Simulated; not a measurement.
# F6In2, a composed functional: a self-consistent calculation at fixed positions

Program: an electronic-structure code (development build), plane waves with its own PAW datasets. The cell is a known structure type with other elements put in, at an estimated volume. It was generated, and needn't be a real material.

## Input

Lengths are in Å, energies in eV and positions fractional. Keys for the starting density, mixing and convergence are left out.

```yaml
crystal:
  lattice:
    - [2.410673, -1.756282, -4.401411]
    - [0.0, 2.982594, -4.401411]
    - [3.452483, 1.756282, 4.401411]
  atoms:
    - { symbol: F, position: [0.917, 0.583, 0.75] }
    - { symbol: F, position: [0.25, 0.917, 0.75] }
    - { symbol: F, position: [0.583, 0.25, 0.75] }
    - { symbol: F, position: [0.083, 0.417, 0.25] }
    - { symbol: F, position: [0.75, 0.083, 0.25] }
    - { symbol: F, position: [0.417, 0.75, 0.25] }
    - { symbol: In, position: [0.0, 0.0, 0.0] }
    - { symbol: In, position: [0.5, 0.5, 0.5] }
kpoints:
  mp_grid: { grid: [3, 3, 2], shift: [0, 0, 0] }
magnetization:
  spin_polarized: false
scf:
  occupations: { method: fermi_dirac }
hamiltonian:
  pseudopotentials: { kind: paw }
  xc:
    exchange: pbe
    correlation: pbe
    exx: { coeff: 0.269, omega: 0.124 }
basis:
  ecutwfc: 420
```

## Result

The hybrid ran on the mesh above. Its free energy and density were then corrected to a 4×4×4 mesh, by adding the change that a PBE run showed between the two meshes.

- Free energy: -16056.1342 eV per cell, -2007.0168 eV per atom (its zero depends on the PAW datasets)
- Valence electrons: 68
- k-points at the start of the run: 8
- Spin: not polarised

Electrons near each atom are the smooth valence density's integral over a sphere (radii in Å: F 0.96, In 1.40). The spheres may overlap, only waves up to 11 Å⁻¹ are summed, and the values aren't ionic charges.

| Atom | Electrons |
|---|---|
| F 1 | 6.72 |
| F 2 | 6.72 |
| F 3 | 6.72 |
| F 4 | 6.72 |
| F 5 | 6.72 |
| F 6 | 6.72 |
| In 7 | 11.22 |
| In 8 | 11.22 |

Long-wave Fourier components of the smooth valence density, as its integral over the cell times exp(-iG·r), in electrons:

| h k l | d, Å | Re | Im |
|---|---|---|---|
| 1 1 0 | 3.923 | 17.6 | 0.00 |
| 0 1 -1 | 3.923 | 17.6 | 0.00 |
| 1 0 -1 | 3.923 | 17.6 | 0.00 |
| 0 1 1 | 2.906 | 14.5 | 0.00 |
| 1 0 1 | 2.906 | 14.5 | 0.00 |
| 1 1 -2 | 2.906 | 14.5 | 0.00 |
| 1 2 -1 | 2.658 | -1.86 | 0.00 |
| 2 1 -1 | 2.658 | -1.86 | 0.00 |
| 1 -1 0 | 2.658 | -1.86 | 0.00 |
| 0 0 2 | 2.498 | -16.7 | 0.00 |
| 1 2 0 | 2.347 | 24.3 | 0.00 |
| 1 2 -2 | 2.347 | -24.3 | 0.00 |
| 1 -1 -1 | 2.347 | -24.3 | 0.00 |
| 2 1 0 | 2.347 | -24.3 | 0.00 |

This state isn't known to be the ground state.
